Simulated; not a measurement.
# Cu4La4Mg2, PBE: a self-consistent calculation at fixed positions

Program: an electronic-structure code (development build), plane waves with its own PAW datasets. The cell is disordered. It was generated, and needn't be a real material.

## Input

Lengths are in Å, energies in eV and positions fractional. Keys for the starting density, mixing and convergence are left out.

```yaml
crystal:
  lattice:
    - [6.761753, 1.103852, 0.309175]
    - [0.996165, 5.318183, 0.264975]
    - [0.490147, -0.120543, 7.151928]
  atoms:
    - { symbol: Cu, position: [0.918434, 0.120142, 0.655568] }
    - { symbol: Cu, position: [0.427568, 0.872927, 0.458206] }
    - { symbol: Cu, position: [0.27212, 0.400644, 0.441463] }
    - { symbol: Cu, position: [0.031617, 0.852928, 0.35838] }
    - { symbol: La, position: [0.110072, 0.352692, 0.902304] }
    - { symbol: La, position: [0.555361, 0.130638, 0.112792] }
    - { symbol: La, position: [0.827445, 0.434777, 0.312416] }
    - { symbol: La, position: [0.418537, 0.714693, 0.864264] }
    - { symbol: Mg, position: [0.529266, 0.179944, 0.684958] }
    - { symbol: Mg, position: [0.8172, 0.714707, 0.655305] }
kpoints:
  mp_grid: { grid: [3, 4, 3], shift: [0.5, 0.0, 0.5] }
magnetization:
  spin_polarized: false
scf:
  occupations: { method: fermi_dirac }
  lower_state_search: "off"
hamiltonian:
  pseudopotentials: { kind: paw }
  xc: pbe
basis:
  ecutwfc: 420
```

## Result

- Free energy: -55345.2559 eV per cell, -5534.5256 eV per atom (its zero depends on the PAW datasets)
- Energy extrapolated to zero smearing: -55345.1089 eV per cell
- Valence electrons: 140
- k-points at the start of the run: 19
- Spin: not polarised

Electrons near each atom are the smooth valence density's integral over a sphere (radii in Å: Cu 1.40, La 1.40, Mg 1.40). The spheres may overlap, only waves up to 11 Å⁻¹ are summed, and the values aren't ionic charges.

| Atom | Electrons |
|---|---|
| Cu 1 | 18.45 |
| Cu 2 | 18.32 |
| Cu 3 | 18.34 |
| Cu 4 | 18.34 |
| La 5 | 8.37 |
| La 6 | 8.30 |
| La 7 | 8.32 |
| La 8 | 8.37 |
| Mg 9 | 9.30 |
| Mg 10 | 9.20 |

Long-wave Fourier components of the smooth valence density, as its integral over the cell times exp(-iG·r), in electrons:

| h k l | d, Å | Re | Im |
|---|---|---|---|
| 0 0 1 | 7.126 | -47.9 | 3.71 |
| 1 0 0 | 6.413 | 4.37 | -9.51 |
| 0 1 0 | 5.091 | 14.9 | -2.27 |
| 1 0 1 | 5.025 | -19.2 | 7.79 |
| 1 1 0 | 4.872 | -0.04 | 8.50 |
| 1 0 -1 | 4.545 | 6.86 | 9.90 |
| 1 1 1 | 4.189 | 3.54 | -3.73 |
| 0 1 1 | 4.158 | 1.99 | -3.42 |
| 0 1 -1 | 4.127 | -22.8 | -13.5 |
| 1 1 -1 | 3.873 | -9.30 | -5.45 |
| 0 0 2 | 3.563 | 6.09 | 15.0 |
| 1 -1 0 | 3.457 | -0.26 | 10.9 |
| 1 0 2 | 3.257 | 16.0 | -24.0 |
| 2 1 0 | 3.256 | 31.9 | 15.0 |

This state isn't known to be the ground state.
